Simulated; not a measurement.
# HgO2K2, a composed functional: a self-consistent calculation at fixed positions

Program: an electronic-structure code (development build), plane waves with its own PAW datasets. The cell matches entry 1540108 of the Crystallography Open Database, at 1.018 times its volume per atom.

## Input

Lengths are in Å, energies in eV and positions fractional. Keys for the starting density, mixing and convergence are left out.

```yaml
crystal:
  lattice:
    - [0.0, 3.943112, 0.0]
    - [3.943112, 0.0, 0.0]
    - [1.971556, 1.971556, -7.028195]
  atoms:
    - { symbol: Hg, position: [0.0, 0.0, 0.0] }
    - { symbol: O, position: [0.1399, 0.1399, 0.7202] }
    - { symbol: O, position: [0.8601, 0.8601, 0.2798] }
    - { symbol: K, position: [0.3302, 0.3302, 0.3396] }
    - { symbol: K, position: [0.6698, 0.6698, 0.6604] }
kpoints:
  mp_grid: { grid: [5, 5, 3], shift: [0.5, 0.5, 0.0] }
magnetization:
  spin_polarized: false
scf:
  occupations: { method: fermi_dirac, width: 0.0146 }
  lower_state_search: "off"
hamiltonian:
  pseudopotentials: { kind: paw }
  xc: { exchange: { rpw86: 0.4, rpbe: 0.6 }, correlation: pbe }
basis:
  ecutwfc: 420
```

## Result

- Free energy: -18091.7573 eV per cell, -3618.3515 eV per atom (its zero depends on the PAW datasets)
- Energy extrapolated to zero smearing: -18091.7573 eV per cell
- Valence electrons: 50
- k-points at the start of the run: 24
- Spin: not polarised

Electrons near each atom are the smooth valence density's integral over a sphere (radii in Å: Hg 1.40, O 0.95, K 1.40). The spheres may overlap, only waves up to 11 Å⁻¹ are summed, and the values aren't ionic charges.

| Atom | Electrons |
|---|---|
| Hg 1 | 18.88 |
| O 2 | 5.60 |
| O 3 | 5.60 |
| K 4 | 7.87 |
| K 5 | 7.87 |

Long-wave Fourier components of the smooth valence density, as its integral over the cell times exp(-iG·r), in electrons:

| h k l | d, Å | Re | Im |
|---|---|---|---|
| 0 0 1 | 7.028 | 7.50 | 0.00 |
| 0 1 0 | 3.797 | 15.4 | 0.00 |
| 0 1 1 | 3.797 | 15.4 | 0.00 |
| 1 0 0 | 3.797 | 15.4 | 0.00 |
| 1 0 1 | 3.797 | 15.4 | 0.00 |
| 0 0 2 | 3.514 | -0.50 | 0.00 |
| 0 1 2 | 3.017 | 14.7 | 0.00 |
| 0 1 -1 | 3.017 | 14.7 | 0.00 |
| 1 0 2 | 3.017 | 14.7 | 0.00 |
| 1 0 -1 | 3.017 | 14.7 | 0.00 |
| 1 1 1 | 2.788 | 29.6 | 0.00 |
| 1 -1 0 | 2.788 | 29.6 | 0.00 |
| 1 1 0 | 2.592 | 4.62 | 0.00 |
| 1 1 2 | 2.592 | 4.62 | 0.00 |

This state isn't known to be the ground state.
